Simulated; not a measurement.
# Ga8Se16Os4S, PBE: a self-consistent calculation at fixed positions

Program: an electronic-structure code (development build), plane waves with its own PAW datasets. The cell is a crystal's, with a point defect. It was generated, and needn't be a real material.

## Input

Lengths are in Å, energies in eV and positions fractional. Keys for the starting density, mixing and convergence are left out.

```yaml
crystal:
  lattice:
    - [2.811712, 8.446025, 5.306906]
    - [8.43381, -2.814365, 5.306056]
    - [2.807691, 2.813018, -5.301078]
  atoms:
    - { symbol: Ga, position: [0.379835, 0.43712, 0.300331] }
    - { symbol: Ga, position: [0.37628, 0.946248, 0.815657] }
    - { symbol: Ga, position: [0.877258, 0.19588, 0.554916] }
    - { symbol: Ga, position: [0.876238, 0.686918, 0.062402] }
    - { symbol: Se, position: [0.188257, 0.101251, 0.032971] }
    - { symbol: Se, position: [0.189657, 0.601577, 0.534133] }
    - { symbol: Se, position: [0.682977, 0.344817, 0.787569] }
    - { symbol: Se, position: [0.693699, 0.83907, 0.270222] }
    - { symbol: Se, position: [0.318399, 0.391754, 0.96261] }
    - { symbol: Se, position: [0.307558, 0.91438, 0.46155] }
    - { symbol: Se, position: [0.802842, 0.155209, 0.2047] }
    - { symbol: Se, position: [0.810819, 0.655474, 0.72584] }
    - { symbol: Se, position: [0.447934, 0.21315, 0.398335] }
    - { symbol: Se, position: [0.44175, 0.704532, 0.917439] }
    - { symbol: Se, position: [0.950851, 0.462403, 0.165707] }
    - { symbol: Se, position: [0.918166, 0.976556, 0.67309] }
    - { symbol: Se, position: [0.075101, 0.265245, 0.58629] }
    - { symbol: Se, position: [0.05903, 0.777025, 0.102524] }
    - { symbol: Se, position: [0.56327, 0.039878, 0.843173] }
    - { symbol: Se, position: [0.567558, 0.528279, 0.342798] }
    - { symbol: Ga, position: [0.252986, 0.118533, 0.380554] }
    - { symbol: Ga, position: [0.24517, 0.632693, 0.872295] }
    - { symbol: Ga, position: [0.759904, 0.370443, 0.11883] }
    - { symbol: Ga, position: [0.746115, 0.875381, 0.642486] }
    - { symbol: Os, position: [0.995137, 0.996522, 0.998314] }
    - { symbol: Os, position: [0.002702, 0.493792, 0.513943] }
    - { symbol: Os, position: [0.51164, 0.246548, 0.754642] }
    - { symbol: Os, position: [0.504021, 0.73606, 0.254279] }
    - { symbol: S, position: [0.445968, 0.030107, 0.15769] }
kpoints:
  mp_grid: { grid: [2, 2, 3], shift: [0.0, 0.5, 0.5] }
magnetization:
  spin_polarized: false
scf:
  occupations: { method: fermi_dirac, width: 0.0109 }
  lower_state_search: "off"
hamiltonian:
  pseudopotentials: { kind: paw }
  xc: pbe
total_charge: -1
basis:
  ecutwfc: 420
```

## Result

- Free energy: -164196.2192 eV per cell, -5661.9386 eV per atom (its zero depends on the PAW datasets)
- Energy extrapolated to zero smearing: -164196.2128 eV per cell
- Valence electrons: 431
- k-points at the start of the run: 6
- Spin: not polarised

Electrons near each atom are the smooth valence density's integral over a sphere (radii in Å: Ga 1.40, Se 1.40, Os 1.40, S 1.32). The spheres may overlap, only waves up to 11 Å⁻¹ are summed, and the values aren't ionic charges.

| Atom | Electrons |
|---|---|
| Ga 1 | 12.22 |
| Ga 2 | 12.23 |
| Ga 3 | 12.18 |
| Ga 4 | 12.36 |
| Se 5 | 15.14 |
| Se 6 | 15.13 |
| Se 7 | 15.32 |
| Se 8 | 15.17 |
| Se 9 | 15.20 |
| Se 10 | 15.24 |
| Se 11 | 15.19 |
| Se 12 | 15.21 |
| Se 13 | 15.29 |
| Se 14 | 15.19 |
| Se 15 | 15.17 |
| Se 16 | 15.30 |
| Se 17 | 15.27 |
| Se 18 | 15.20 |
| Se 19 | 15.47 |
| Se 20 | 15.31 |
| Ga 21 | 12.69 |
| Ga 22 | 12.24 |
| Ga 23 | 12.30 |
| Ga 24 | 12.33 |
| Os 25 | 14.90 |
| Os 26 | 14.89 |
| Os 27 | 15.18 |
| Os 28 | 14.98 |
| S 29 | 5.61 |

Long-wave Fourier components of the smooth valence density, as its integral over the cell times exp(-iG·r), in electrons:

| h k l | d, Å | Re | Im |
|---|---|---|---|
| 1 0 0 | 9.948 | -6.95 | 1.86 |
| 0 1 0 | 9.789 | 6.27 | -5.97 |
| 1 1 0 | 8.200 | -5.26 | 2.25 |
| 0 0 1 | 6.482 | 8.78 | -4.35 |
| 1 -1 0 | 6.177 | -2.40 | -4.56 |
| 0 1 -1 | 5.987 | 1.60 | 1.14 |
| 1 0 1 | 5.708 | -7.36 | 7.39 |
| 1 1 -1 | 5.303 | 52.7 | 2.81 |
| 1 0 -1 | 5.190 | 0.90 | -0.36 |
| 2 1 0 | 5.030 | -5.42 | 3.36 |
| 2 0 0 | 4.974 | 8.65 | 41.3 |
| 1 -1 1 | 4.971 | 5.64 | -38.9 |
| 1 2 0 | 4.968 | -3.02 | -36.6 |
| 0 1 1 | 4.965 | 9.66 | 40.2 |

This state isn't known to be the ground state.
